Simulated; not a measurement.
# Zn2Te2Ca, PBEsol with spin-orbit coupling: a self-consistent calculation at fixed positions

Program: an electronic-structure code (development build), plane waves with its own PAW datasets. The cell is a known structure type with other elements put in, at an estimated volume, with no exact symmetry. It was generated, and needn't be a real material.

## Input

Lengths are in Å, energies in eV and positions fractional. Keys for the starting density, mixing and convergence are left out.

```yaml
crystal:
  lattice:
    - [2.20762337, 3.89234911, -0.06478125]
    - [-2.42196308, 4.01609809, -0.17793233]
    - [0.19155478, -0.23722946, 7.52502422]
  atoms:
    - { symbol: Zn, position: [0.349806, 0.297185, 0.623076] }
    - { symbol: Zn, position: [0.623868, 0.66594, 0.352417] }
    - { symbol: Te, position: [0.322961, 0.348852, 0.262219] }
    - { symbol: Te, position: [0.675049, 0.67362, 0.727171] }
    - { symbol: Ca, position: [0.001322, 0.041615, 0.008581] }
kpoints:
  mp_grid: { grid: [5, 5, 3], shift: [0.5, 0.5, 0.5] }
magnetization:
  noncollinear: true
  spin_orbit: true
scf:
  occupations: { method: fermi_dirac }
hamiltonian:
  pseudopotentials: { kind: paw_fr }
  xc: pbesol
basis:
  ecutwfc: 420
```

## Result

- Free energy: -22165.5761 eV per cell, -4433.1152 eV per atom (its zero depends on the PAW datasets)
- Energy extrapolated to zero smearing: -22165.5268 eV per cell
- Valence electrons: 66
- k-points at the start of the run: 38
- Spin: spinor wavefunctions, with every site's spin moment under 0.01 μB

Electrons near each atom are the smooth valence density's integral over a sphere (radii in Å: Zn 1.40, Te 1.40, Ca 1.40). The spheres may overlap, only waves up to 11 Å⁻¹ are summed, and the values aren't ionic charges.

| Atom | Electrons |
|---|---|
| Zn 1 | 11.15 |
| Zn 2 | 11.23 |
| Te 3 | 14.22 |
| Te 4 | 14.14 |
| Ca 5 | 8.37 |

Long-wave Fourier components of the smooth valence density, as its integral over the cell times exp(-iG·r), in electrons:

| h k l | d, Å | Re | Im |
|---|---|---|---|
| 0 0 1 | 7.508 | -9.16 | -1.72 |
| 0 1 0 | 4.080 | -13.2 | -1.81 |
| 1 1 0 | 3.945 | -13.7 | -2.67 |
| 1 0 0 | 3.900 | -15.9 | -1.15 |
| 0 0 2 | 3.754 | -17.7 | -2.55 |
| 0 1 -1 | 3.700 | 18.2 | -3.70 |
| 1 1 -1 | 3.582 | 6.87 | 2.43 |
| 0 1 1 | 3.480 | 6.15 | 1.98 |
| 1 0 1 | 3.476 | 6.36 | 1.79 |
| 1 0 -1 | 3.447 | 23.3 | -0.27 |
| 1 1 1 | 3.408 | 17.7 | -4.47 |
| 0 1 -2 | 2.869 | 26.9 | -2.21 |
| 1 1 -2 | 2.805 | 3.88 | -3.07 |
| 1 0 2 | 2.719 | 5.56 | -2.30 |

This state isn't known to be the ground state.
